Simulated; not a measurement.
# O3, a composed functional: a self-consistent calculation at fixed positions

Program: an electronic-structure code (development build), plane waves with its own PAW datasets. The system is an isolated atom, molecule or cluster in a periodic box.

## Input

Lengths are in Å, energies in eV and positions fractional. Keys for the starting density, mixing and convergence are left out.

```yaml
crystal:
  lattice:
    - [9.56124, 0.0, 0.0]
    - [0.0, 8.159706, 0.0]
    - [0.0, 0.0, 7.31686]
  atoms:
    - { symbol: O, position: [0.497732397, 0.501252663, 0.496546987] }
    - { symbol: O, position: [0.620341209, 0.444870042, 0.496115649] }
    - { symbol: O, position: [0.379658791, 0.555129958, 0.503884351] }
kpoints:
  mp_grid: { grid: [1, 1, 1], shift: [0.0, 0.0, 0.0] }
magnetization:
  spin_polarized: false
scf:
  occupations: { method: fermi_dirac }
  lower_state_search: "off"
hamiltonian:
  pseudopotentials: { kind: paw }
  xc: { exchange: { pbe: 0.61, slater: 0.39 }, correlation: lyp }
basis:
  ecutwfc: 420
```

## Result

- Free energy: -1668.4067 eV per cell, -556.1356 eV per atom (its zero depends on the PAW datasets)
- Energy extrapolated to zero smearing: -1668.2681 eV per cell
- Valence electrons: 18
- k-points at the start of the run: 1
- Spin: not polarised

Electrons near each atom are the smooth valence density's integral over a sphere (radii in Å: O 0.95). The spheres may overlap, only waves up to 11 Å⁻¹ are summed, and the values aren't ionic charges.

| Atom | Electrons |
|---|---|
| O 1 | 6.37 |
| O 2 | 5.75 |
| O 3 | 5.89 |

Long-wave Fourier components of the smooth valence density, as its integral over the cell times exp(-iG·r), in electrons:

| h k l | d, Å | Re | Im |
|---|---|---|---|
| 1 0 0 | 9.561 | -14.1 | -0.07 |
| 0 1 0 | 8.160 | -16.4 | 0.04 |
| 0 0 1 | 7.317 | -16.9 | -0.12 |
| 1 1 0 | 6.207 | 15.5 | 0.03 |
| 1 -1 0 | 6.207 | 10.3 | 0.11 |
| 1 0 1 | 5.811 | 13.4 | 0.19 |
| 1 0 -1 | 5.811 | 13.1 | -0.05 |
| 0 1 1 | 5.447 | 15.3 | 0.08 |
| 0 1 -1 | 5.447 | 15.5 | -0.16 |
| 2 0 0 | 4.781 | 5.53 | 0.12 |
| 1 1 1 | 4.733 | -14.7 | -0.15 |
| 1 1 -1 | 4.733 | -14.5 | 0.08 |
| 1 -1 1 | 4.733 | -9.93 | -0.22 |
| 1 -1 -1 | 4.733 | -9.48 | 0.01 |

This state isn't known to be the ground state.
